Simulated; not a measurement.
# Au3Y3In3, a composed functional: a self-consistent calculation at fixed positions

Program: an electronic-structure code (development build), plane waves with its own PAW datasets. The cell is a known structure type with other elements put in, at an estimated volume. It was generated, and needn't be a real material.

## Input

Lengths are in Å, energies in eV and positions fractional. Keys for the starting density, mixing and convergence are left out.

```yaml
crystal:
  lattice:
    - [7.571146, 0.0, 0.0]
    - [-3.785573, 6.556809, 0.0]
    - [0.0, 0.0, 3.913398]
  atoms:
    - { symbol: Au, position: [0.0, 0.0, 0.5] }
    - { symbol: Au, position: [0.3333, 0.6667, 0.0] }
    - { symbol: Au, position: [0.6667, 0.3333, 0.0] }
    - { symbol: "Y", position: [0.595, 0.0, 0.5] }
    - { symbol: "Y", position: [0.405, 0.405, 0.5] }
    - { symbol: "Y", position: [0.0, 0.595, 0.5] }
    - { symbol: In, position: [0.255, 0.0, 0.0] }
    - { symbol: In, position: [0.745, 0.745, 0.0] }
    - { symbol: In, position: [0.0, 0.255, 0.0] }
kpoints:
  mp_grid: { grid: [3, 3, 5], shift: [0.0, 0.0, 0.5] }
magnetization:
  spin_polarized: false
scf:
  occupations: { method: methfessel_paxton, width: 0.0178 }
  lower_state_search: "off"
hamiltonian:
  pseudopotentials: { kind: paw }
  xc: { exchange: r2scan, correlation: pbesol }
basis:
  ecutwfc: 500
```

## Result

- Free energy: -68001.4645 eV per cell, -7555.7183 eV per atom (its zero depends on the PAW datasets)
- Energy extrapolated to zero smearing: -68001.4645 eV per cell
- Valence electrons: 129
- k-points at the start of the run: 12
- Spin: not polarised

Electrons near each atom are the smooth valence density's integral over a sphere (radii in Å: Au 1.40, Y 1.40, In 1.40). The spheres may overlap, only waves up to 11 Å⁻¹ are summed, and the values aren't ionic charges.

| Atom | Electrons |
|---|---|
| Au 1 | 18.14 |
| Au 2 | 18.05 |
| Au 3 | 18.05 |
| Y 4 | 8.85 |
| Y 5 | 8.85 |
| Y 6 | 8.85 |
| In 7 | 11.64 |
| In 8 | 11.64 |
| In 9 | 11.64 |

Long-wave Fourier components of the smooth valence density, as its integral over the cell times exp(-iG·r), in electrons:

| h k l | d, Å | Re | Im |
|---|---|---|---|
| 0 1 0 | 6.557 | 4.69 | 0.00 |
| 1 0 0 | 6.557 | 4.69 | 0.00 |
| 1 -1 0 | 6.557 | 4.67 | 0.00 |
| 0 0 1 | 3.913 | 21.6 | 0.00 |
| 1 1 0 | 3.786 | 23.8 | -5.11 |
| 1 -2 0 | 3.786 | 23.8 | -5.11 |
| 2 -1 0 | 3.786 | 23.8 | 5.11 |
| 0 1 1 | 3.360 | -14.1 | 0.00 |
| 0 1 -1 | 3.360 | -14.1 | 0.00 |
| 1 0 1 | 3.360 | -14.1 | 0.00 |
| 1 0 -1 | 3.360 | -14.1 | 0.00 |
| 1 -1 1 | 3.360 | -14.1 | 0.00 |
| 1 -1 -1 | 3.360 | -14.1 | 0.00 |
| 0 2 0 | 3.278 | 1.70 | 0.00 |

This state isn't known to be the ground state.
